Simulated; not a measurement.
# PdRb2Br6F, HSE06: a self-consistent calculation at fixed positions

Program: an electronic-structure code (development build), plane waves with its own PAW datasets. The cell is a crystal's, with a point defect. It was generated, and needn't be a real material.

## Input

Lengths are in Å, energies in eV and positions fractional. Keys for the starting density, mixing and convergence are left out.

```yaml
crystal:
  lattice:
    - [0.021607, 5.080971, 5.069381]
    - [5.059639, 0.013766, 5.077222]
    - [5.038571, 5.067744, 0.034834]
  atoms:
    - { symbol: Pd, position: [0.002397, 0.987149, 0.01815] }
    - { symbol: Rb, position: [0.320457, 0.251216, 0.226263] }
    - { symbol: Rb, position: [0.771827, 0.775298, 0.732287] }
    - { symbol: Br, position: [0.743897, 0.25686, 0.243486] }
    - { symbol: Br, position: [0.231769, 0.721935, 0.285436] }
    - { symbol: Br, position: [0.273902, 0.770971, 0.707618] }
    - { symbol: Br, position: [0.754748, 0.273167, 0.761266] }
    - { symbol: Br, position: [0.303565, 0.259552, 0.71166] }
    - { symbol: Br, position: [0.713638, 0.751569, 0.245326] }
    - { symbol: F, position: [0.461819, 0.504055, 0.606025] }
kpoints:
  mp_grid: { grid: [2, 2, 2], shift: [0, 0, 0] }
magnetization:
  spin_polarized: false
scf:
  occupations: { method: fermi_dirac }
hamiltonian:
  pseudopotentials: { kind: paw }
  xc: hse06
total_charge: -1
basis:
  ecutwfc: 420
```

## Result

The hybrid ran on the mesh above. Its free energy and density were then corrected to a 3×3×3 mesh, by adding the change that a PBE run showed between the two meshes.

- Free energy: -31031.8728 eV per cell, -3103.1873 eV per atom (its zero depends on the PAW datasets)
- Valence electrons: 86
- k-points at the start of the run: 8
- Spin: not polarised

Electrons near each atom are the smooth valence density's integral over a sphere (radii in Å: Pd 1.40, Rb 1.40, Br 1.40, F 0.96). The spheres may overlap, only waves up to 11 Å⁻¹ are summed, and the values aren't ionic charges.

| Atom | Electrons |
|---|---|
| Pd 1 | 17.19 |
| Rb 2 | 7.50 |
| Rb 3 | 7.48 |
| Br 4 | 6.21 |
| Br 5 | 6.16 |
| Br 6 | 6.21 |
| Br 7 | 6.11 |
| Br 8 | 6.06 |
| Br 9 | 6.12 |
| F 10 | 6.76 |

Long-wave Fourier components of the smooth valence density, as its integral over the cell times exp(-iG·r), in electrons:

| h k l | d, Å | Re | Im |
|---|---|---|---|
| 1 1 1 | 5.863 | 10.5 | 1.55 |
| 0 1 0 | 5.841 | 8.74 | 1.23 |
| 1 0 0 | 5.829 | 4.10 | -0.78 |
| 0 0 1 | 5.809 | 7.64 | 1.85 |
| 1 0 1 | 5.067 | 18.2 | 0.39 |
| 1 1 0 | 5.056 | 19.6 | 7.10 |
| 0 1 1 | 5.038 | 17.3 | -6.12 |
| 2 1 1 | 3.589 | 20.6 | -7.12 |
| 1 2 1 | 3.584 | 20.0 | -5.52 |
| 1 1 2 | 3.573 | 18.0 | -6.54 |
| 1 -1 0 | 3.573 | 20.3 | -2.38 |
| 0 1 -1 | 3.570 | 19.8 | 2.18 |
| 1 0 -1 | 3.554 | 18.7 | 5.90 |
| 2 1 2 | 3.060 | 3.56 | 2.67 |

This state isn't known to be the ground state.
